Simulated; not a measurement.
# GaHGeCa, PBEsol: a self-consistent calculation at fixed positions

Program: an electronic-structure code (development build), plane waves with its own PAW datasets. The cell is strained, with displaced atoms. It was generated, and needn't be a real material.

## Input

Lengths are in Å, energies in eV and positions fractional. Keys for the starting density, mixing and convergence are left out.

```yaml
crystal:
  lattice:
    - [2.103252, 3.629821, -0.025679]
    - [-2.086144, 3.619944, -0.030868]
    - [0.005999, -0.037749, 4.917432]
  atoms:
    - { symbol: Ga, position: [0.690141, 0.671897, 0.56027] }
    - { symbol: H, position: [0.68008, 0.681082, 0.928039] }
    - { symbol: Ge, position: [0.328523, 0.34306, 0.399587] }
    - { symbol: Ca, position: [0.019253, 0.992734, 0.998769] }
kpoints:
  mp_grid: { grid: [5, 5, 4], shift: [0.5, 0.5, 0.0] }
magnetization:
  spin_polarized: false
scf:
  occupations: { method: fermi_dirac }
  lower_state_search: "off"
hamiltonian:
  pseudopotentials: { kind: paw }
  xc: pbesol
basis:
  ecutwfc: 420
```

## Result

- Free energy: -9807.8292 eV per cell, -2451.9573 eV per atom (its zero depends on the PAW datasets)
- Energy extrapolated to zero smearing: -9807.8281 eV per cell
- Valence electrons: 38
- k-points at the start of the run: 51
- Spin: not polarised

Electrons near each atom are the smooth valence density's integral over a sphere (radii in Å: Ga 1.40, H 0.66, Ge 1.40, Ca 1.40). The spheres may overlap, only waves up to 11 Å⁻¹ are summed, and the values aren't ionic charges.

| Atom | Electrons |
|---|---|
| Ga 1 | 12.18 |
| H 2 | 0.65 |
| Ge 3 | 13.04 |
| Ca 4 | 8.41 |

Long-wave Fourier components of the smooth valence density, as its integral over the cell times exp(-iG·r), in electrons:

| h k l | d, Å | Re | Im |
|---|---|---|---|
| 0 0 1 | 4.917 | -11.6 | -2.55 |
| 1 0 0 | 3.635 | -2.74 | -0.27 |
| 1 1 0 | 3.624 | -5.66 | 0.79 |
| 0 1 0 | 3.620 | -4.56 | 0.84 |
| 1 1 -1 | 2.939 | 6.36 | -1.70 |
| 1 0 -1 | 2.931 | 20.2 | -2.44 |
| 0 1 -1 | 2.929 | 21.3 | -1.59 |
| 1 0 1 | 2.915 | 3.51 | 0.30 |
| 0 1 1 | 2.901 | 5.42 | 1.35 |
| 1 1 1 | 2.896 | 21.6 | -0.93 |
| 0 0 2 | 2.458 | 13.5 | 3.07 |
| 2 1 0 | 2.097 | 18.5 | -3.18 |
| 1 -1 0 | 2.095 | 18.8 | -0.76 |
| 1 2 0 | 2.089 | 18.7 | -2.44 |

This state isn't known to be the ground state.
